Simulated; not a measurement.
# Ce4Ag2Sn4O2, PBE: a self-consistent calculation at fixed positions

Program: an electronic-structure code (development build), plane waves with its own PAW datasets. The cell is a known structure type with other elements put in, then strained and with its atoms displaced. It was generated, and needn't be a real material.

## Input

Lengths are in Å, energies in eV and positions fractional. Keys for the starting density, mixing and convergence are left out.

```yaml
crystal:
  lattice:
    - [0.04048, 4.528946, 0.093494]
    - [8.092191, -2.19225, -0.115349]
    - [-1.018403, 2.088328, -8.071433]
  atoms:
    - { symbol: Ce, position: [0.18047, 0.961769, 0.70342] }
    - { symbol: Ce, position: [0.907964, 0.026496, 0.279855] }
    - { symbol: Ce, position: [0.175802, 0.611063, 0.286031] }
    - { symbol: Ce, position: [0.893339, 0.420462, 0.758419] }
    - { symbol: Ag, position: [0.386923, 0.714031, 0.848948] }
    - { symbol: Ag, position: [0.607784, 0.259026, 0.062647] }
    - { symbol: Sn, position: [0.169237, 0.277177, 0.97407] }
    - { symbol: Sn, position: [0.885125, 0.730687, 0.994471] }
    - { symbol: Sn, position: [0.605955, 0.677393, 0.540727] }
    - { symbol: Sn, position: [0.430737, 0.368342, 0.476741] }
    - { symbol: O, position: [0.243179, 0.931241, 0.343045] }
    - { symbol: O, position: [0.692279, 0.102148, 0.630702] }
kpoints:
  mp_grid: { grid: [4, 3, 3], shift: [0.5, 0.5, 0.0] }
magnetization:
  spin_polarized: false
scf:
  occupations: { method: fermi_dirac }
  lower_state_search: "off"
hamiltonian:
  pseudopotentials: { kind: paw }
  xc: pbe
basis:
  ecutwfc: 420
```

## Result

- Free energy: -66719.5233 eV per cell, -5559.9603 eV per atom (its zero depends on the PAW datasets)
- Energy extrapolated to zero smearing: -66719.1453 eV per cell
- Valence electrons: 154
- k-points at the start of the run: 18
- Spin: not polarised

Electrons near each atom are the smooth valence density's integral over a sphere (radii in Å: Ce 1.40, Ag 1.40, Sn 1.40, O 0.95). The spheres may overlap, only waves up to 11 Å⁻¹ are summed, and the values aren't ionic charges.

| Atom | Electrons |
|---|---|
| Ce 1 | 9.27 |
| Ce 2 | 9.35 |
| Ce 3 | 9.27 |
| Ce 4 | 9.37 |
| Ag 5 | 18.42 |
| Ag 6 | 18.38 |
| Sn 7 | 12.69 |
| Sn 8 | 12.58 |
| Sn 9 | 12.58 |
| Sn 10 | 12.40 |
| O 11 | 5.61 |
| O 12 | 5.50 |

Long-wave Fourier components of the smooth valence density, as its integral over the cell times exp(-iG·r), in electrons:

| h k l | d, Å | Re | Im |
|---|---|---|---|
| 0 0 1 | 8.121 | 13.5 | 11.0 |
| 0 1 0 | 8.055 | -9.98 | 3.09 |
| 0 1 -1 | 6.090 | 9.07 | -2.61 |
| 0 1 1 | 5.409 | -13.7 | -13.7 |
| 1 0 0 | 4.299 | -12.0 | -5.43 |
| 1 -1 0 | 4.204 | 3.63 | -3.06 |
| 1 -1 1 | 4.187 | -22.2 | -11.0 |
| 1 0 1 | 4.147 | 13.1 | -5.09 |
| 0 0 2 | 4.061 | 17.0 | 7.54 |
| 0 2 0 | 4.027 | -32.8 | -2.86 |
| 0 1 -2 | 3.811 | 4.63 | -8.41 |
| 0 2 -1 | 3.791 | -37.8 | 7.20 |
| 1 0 -1 | 3.527 | 7.76 | 7.08 |
| 1 1 0 | 3.483 | 17.1 | 3.51 |

This state isn't known to be the ground state.
